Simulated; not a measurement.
# Hg2Mo6F6, a composed functional: a self-consistent calculation at fixed positions

Program: an electronic-structure code (development build), plane waves with its own PAW datasets. The cell is a known structure type with other elements put in, at an estimated volume. It was generated, and needn't be a real material.

## Input

Lengths are in Å, energies in eV and positions fractional. Keys for the starting density, mixing and convergence are left out.

```yaml
crystal:
  lattice:
    - [5.883819, 0.0, 0.0]
    - [-0.454474, 5.866239, 0.0]
    - [-0.454474, -0.491045, 5.845656]
  atoms:
    - { symbol: Hg, position: [0.18894, 0.18894, 0.18894] }
    - { symbol: Hg, position: [0.81106, 0.81106, 0.81106] }
    - { symbol: Mo, position: [0.22024, 0.40792, 0.54803] }
    - { symbol: Mo, position: [0.54803, 0.22024, 0.40792] }
    - { symbol: Mo, position: [0.40792, 0.54803, 0.22024] }
    - { symbol: Mo, position: [0.77976, 0.59208, 0.45197] }
    - { symbol: Mo, position: [0.45197, 0.77976, 0.59208] }
    - { symbol: Mo, position: [0.59208, 0.45197, 0.77976] }
    - { symbol: F, position: [0.37551, 0.13347, 0.7199] }
    - { symbol: F, position: [0.7199, 0.37551, 0.13347] }
    - { symbol: F, position: [0.13347, 0.7199, 0.37551] }
    - { symbol: F, position: [0.62449, 0.86653, 0.2801] }
    - { symbol: F, position: [0.2801, 0.62449, 0.86653] }
    - { symbol: F, position: [0.86653, 0.2801, 0.62449] }
kpoints:
  mp_grid: { grid: [3, 3, 3], shift: [0.5, 0.5, 0.5] }
magnetization:
  spin_polarized: false
scf:
  occupations: { method: fermi_dirac }
  lower_state_search: "off"
hamiltonian:
  pseudopotentials: { kind: paw }
  xc: { exchange: b88, correlation: none }
basis:
  ecutwfc: 420
```

## Result

- Free energy: -61701.3790 eV per cell, -4407.2414 eV per atom (its zero depends on the PAW datasets)
- Energy extrapolated to zero smearing: -61701.2767 eV per cell
- Valence electrons: 166
- k-points at the start of the run: 6
- Spin: not polarised

Electrons near each atom are the smooth valence density's integral over a sphere (radii in Å: Hg 1.40, Mo 1.40, F 0.96). The spheres may overlap, only waves up to 11 Å⁻¹ are summed, and the values aren't ionic charges.

| Atom | Electrons |
|---|---|
| Hg 1 | 19.16 |
| Hg 2 | 19.16 |
| Mo 3 | 13.46 |
| Mo 4 | 13.46 |
| Mo 5 | 13.46 |
| Mo 6 | 13.46 |
| Mo 7 | 13.46 |
| Mo 8 | 13.46 |
| F 9 | 6.76 |
| F 10 | 6.76 |
| F 11 | 6.76 |
| F 12 | 6.76 |
| F 13 | 6.76 |
| F 14 | 6.76 |

Long-wave Fourier components of the smooth valence density, as its integral over the cell times exp(-iG·r), in electrons:

| h k l | d, Å | Re | Im |
|---|---|---|---|
| 1 0 0 | 5.846 | -27.6 | 0.00 |
| 0 0 1 | 5.846 | -27.6 | 0.00 |
| 0 1 0 | 5.846 | -27.6 | 0.00 |
| 0 1 -1 | 4.318 | 26.5 | 0.00 |
| 1 0 -1 | 4.318 | 26.5 | 0.00 |
| 1 -1 0 | 4.318 | 26.5 | 0.00 |
| 0 1 1 | 3.971 | -8.84 | 0.00 |
| 1 0 1 | 3.971 | -8.84 | 0.00 |
| 1 1 0 | 3.971 | -8.84 | 0.00 |
| 1 1 -1 | 3.473 | 15.1 | 0.00 |
| 1 -1 1 | 3.473 | 15.1 | 0.00 |
| 1 -1 -1 | 3.473 | 15.1 | 0.00 |
| 1 1 1 | 3.124 | 2.24 | 0.00 |
| 2 0 0 | 2.923 | -23.8 | 0.00 |

This state isn't known to be the ground state.
